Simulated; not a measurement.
# Cl6Sb2, r2SCAN: a self-consistent calculation at fixed positions

Program: an electronic-structure code (development build), plane waves with its own PAW datasets. The cell is a known structure type with other elements put in, at an estimated volume. It was generated, and needn't be a real material. It carries a charge of +2 e.

## Input

Lengths are in Å, energies in eV and positions fractional. Keys for the starting density, mixing and convergence are left out.

```yaml
crystal:
  lattice:
    - [3.057857, 5.29153, 0.0]
    - [3.057857, -5.29153, 0.0]
    - [1.990999, 0.0, -6.037897]
  atoms:
    - { symbol: Cl, position: [0.42689, 0.06951, 0.2248] }
    - { symbol: Cl, position: [0.93049, 0.57311, 0.7752] }
    - { symbol: Cl, position: [0.57311, 0.93049, 0.7752] }
    - { symbol: Cl, position: [0.06951, 0.42689, 0.2248] }
    - { symbol: Cl, position: [0.2147, 0.2147, 0.7737] }
    - { symbol: Cl, position: [0.7853, 0.7853, 0.2263] }
    - { symbol: Sb, position: [0.1662, 0.8338, 0.0] }
    - { symbol: Sb, position: [0.8338, 0.1662, 0.0] }
kpoints:
  mp_grid: { grid: [4, 4, 3], shift: [0.0, 0.0, 0.0] }
magnetization:
  spin_polarized: false
scf:
  occupations: { method: fermi_dirac, width: 0.0612 }
  lower_state_search: "off"
hamiltonian:
  pseudopotentials: { kind: paw }
  xc: r2scan
total_charge: 2
basis:
  ecutwfc: 500
```

## Result

- Free energy: -19513.9509 eV per cell, -2439.2439 eV per atom (its zero depends on the PAW datasets)
- Energy extrapolated to zero smearing: -19513.8881 eV per cell
- Valence electrons: 70
- k-points at the start of the run: 17
- Spin: not polarised

Electrons near each atom are the smooth valence density's integral over a sphere (radii in Å: Cl 1.28, Sb 1.40). The spheres may overlap, only waves up to 11 Å⁻¹ are summed, and the values aren't ionic charges.

| Atom | Electrons |
|---|---|
| Cl 1 | 6.25 |
| Cl 2 | 6.25 |
| Cl 3 | 6.25 |
| Cl 4 | 6.25 |
| Cl 5 | 6.25 |
| Cl 6 | 6.25 |
| Sb 7 | 13.21 |
| Sb 8 | 13.21 |

Long-wave Fourier components of the smooth valence density, as the integral over the cell of the density times exp(-iG·r), in electrons:

| h k l | d, Å | Re | Im |
|---|---|---|---|
| 0 0 1 | 6.038 | 30.5 | 0.00 |
| 1 -1 0 | 5.292 | -14.6 | 0.00 |
| 0 1 0 | 5.092 | 14.3 | 0.00 |
| 1 0 0 | 5.092 | 14.3 | 0.00 |
| 0 1 1 | 4.558 | 12.7 | 0.00 |
| 1 0 1 | 4.558 | 12.7 | 0.00 |
| 1 -1 1 | 3.979 | -10.8 | 0.00 |
| 1 -1 -1 | 3.979 | -10.8 | 0.00 |
| 0 1 -1 | 3.453 | 9.08 | 0.00 |
| 1 0 -1 | 3.453 | 9.08 | 0.00 |
| 0 0 2 | 3.019 | -1.96 | 0.00 |
| 1 -2 0 | 3.015 | -16.1 | 0.00 |
| 2 -1 0 | 3.015 | -16.1 | 0.00 |
| 1 1 1 | 3.011 | 17.0 | 0.00 |

This state isn't known to be the ground state.
